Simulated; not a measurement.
# H2Br2, r2SCAN: a self-consistent calculation at fixed positions

Program: an electronic-structure code (development build), plane waves with its own PAW datasets. The cell is a slab in vacuum. It was generated, and needn't be a real material.

## Input

Lengths are in Å, energies in eV and positions fractional. Keys for the starting density, mixing and convergence are left out.

```yaml
crystal:
  lattice:
    - [3.942761, 0.0, 0.0]
    - [0.060245, -3.943169, 0.0]
    - [0.0, 0.0, 20.16019426]
  atoms:
    - { symbol: H, position: [0.816144, 0.766037, 0.42162292] }
    - { symbol: H, position: [0.291397, 0.304018, 0.57542426] }
    - { symbol: Br, position: [0.279555, 0.231903, 0.4294688] }
    - { symbol: Br, position: [0.752128, 0.730867, 0.57837708] }
kpoints:
  mp_grid: { grid: [5, 5, 1], shift: [0.5, 0.5, 0.0] }
magnetization:
  spin_polarized: false
scf:
  occupations: { method: gaussian, width: 0.2099 }
  lower_state_search: "off"
hamiltonian:
  pseudopotentials: { kind: paw }
  xc: r2scan
efield:
  axis: 3
  dipole_correction: true
  amplitude: 0.006
basis:
  ecutwfc: 500
```

## Result

- Free energy: -5612.6805 eV per cell, -1403.1701 eV per atom (its zero depends on the PAW datasets)
- Energy extrapolated to zero smearing: -5612.6747 eV per cell
- Valence electrons: 16
- k-points at the start of the run: 13
- Spin: not polarised

Electrons near each atom are the smooth valence density's integral over a sphere (radii in Å: H 0.66, Br 1.40). The spheres may overlap, only waves up to 11 Å⁻¹ are summed, and the values aren't ionic charges.

| Atom | Electrons |
|---|---|
| H 1 | 0.32 |
| H 2 | 0.32 |
| Br 3 | 5.80 |
| Br 4 | 5.81 |

Long-wave Fourier components of the smooth valence density, as its integral over the cell times exp(-iG·r), in electrons:

| h k l | d, Å | Re | Im |
|---|---|---|---|
| 0 0 1 | 20.160 | -14.0 | 0.29 |
| 0 0 2 | 10.080 | 8.69 | -0.36 |
| 0 0 3 | 6.720 | -2.15 | 0.14 |
| 0 0 4 | 5.040 | -3.44 | 0.28 |
| 0 0 5 | 4.032 | 6.64 | -0.67 |
| 0 1 0 | 3.943 | -0.19 | 0.03 |
| 1 0 0 | 3.942 | -0.62 | 0.05 |
| 0 1 1 | 3.870 | -2.99 | -0.52 |
| 0 1 -1 | 3.870 | 3.31 | 0.65 |
| 1 0 1 | 3.869 | -2.61 | 0.20 |
| 1 0 -1 | 3.869 | 3.72 | -0.09 |
| 0 1 2 | 3.672 | 5.18 | 0.69 |
| 0 1 -2 | 3.672 | -5.32 | -1.28 |
| 1 0 2 | 3.671 | 4.91 | -0.53 |

This state isn't known to be the ground state.
